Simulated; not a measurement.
# Au2Pb4, HSE06: a self-consistent calculation at fixed positions

Program: an electronic-structure code (development build), plane waves with its own PAW datasets. The cell is strained, with displaced atoms. It was generated, and needn't be a real material.

## Input

Lengths are in Å, energies in eV and positions fractional. Keys for the starting density, mixing and convergence are left out.

```yaml
crystal:
  lattice:
    - [-0.133844, 0.129623, 5.880181]
    - [3.699858, -3.641354, 2.769472]
    - [3.772655, 3.580306, -2.942824]
  atoms:
    - { symbol: Au, position: [0.324876, 0.991164, 0.041348] }
    - { symbol: Au, position: [0.795644, 0.99737, 0.967965] }
    - { symbol: Pb, position: [0.605652, 0.439826, 0.822169] }
    - { symbol: Pb, position: [0.214519, 0.183275, 0.541358] }
    - { symbol: Pb, position: [0.290235, 0.441855, 0.156372] }
    - { symbol: Pb, position: [0.796253, 0.829611, 0.501834] }
kpoints:
  mp_grid: { grid: [3, 2, 2], shift: [0, 0, 0] }
magnetization:
  spin_polarized: false
scf:
  occupations: { method: fermi_dirac }
hamiltonian:
  pseudopotentials: { kind: paw }
  xc: hse06
basis:
  ecutwfc: 420
```

## Result

The hybrid ran on the mesh above. Its free energy and density were then corrected to a 4×4×4 mesh, by adding the change that a PBE run showed between the two meshes.

- Free energy: -73943.1442 eV per cell, -12323.8574 eV per atom (its zero depends on the PAW datasets)
- Valence electrons: 94
- k-points at the start of the run: 8
- Spin: not polarised

Electrons near each atom are the smooth valence density's integral over a sphere (radii in Å: Au 1.40, Pb 1.40). The spheres may overlap, only waves up to 11 Å⁻¹ are summed, and the values aren't ionic charges.

| Atom | Electrons |
|---|---|
| Au 1 | 17.95 |
| Au 2 | 17.97 |
| Pb 3 | 12.11 |
| Pb 4 | 12.02 |
| Pb 5 | 12.05 |
| Pb 6 | 12.00 |

Long-wave Fourier components of the smooth valence density, as its integral over the cell times exp(-iG·r), in electrons:

| h k l | d, Å | Re | Im |
|---|---|---|---|
| 0 1 0 | 5.276 | 21.3 | -7.27 |
| 0 0 1 | 5.197 | 20.5 | 2.79 |
| 1 0 -1 | 4.720 | 5.45 | 0.22 |
| 1 0 0 | 4.689 | -8.19 | -2.84 |
| 1 1 0 | 4.516 | -8.79 | 9.15 |
| 1 1 -1 | 4.490 | 10.8 | -6.03 |
| 0 1 1 | 3.733 | 13.0 | -2.59 |
| 0 1 -1 | 3.673 | 8.01 | -1.91 |
| 1 -1 -1 | 2.988 | -18.9 | -2.38 |
| 1 -1 0 | 2.964 | 20.1 | 0.78 |
| 2 1 -1 | 2.936 | 3.67 | 26.9 |
| 1 0 -2 | 2.907 | 28.9 | 1.72 |
| 1 0 1 | 2.885 | -21.8 | -2.23 |
| 1 1 1 | 2.857 | 15.4 | 9.79 |

This state isn't known to be the ground state.
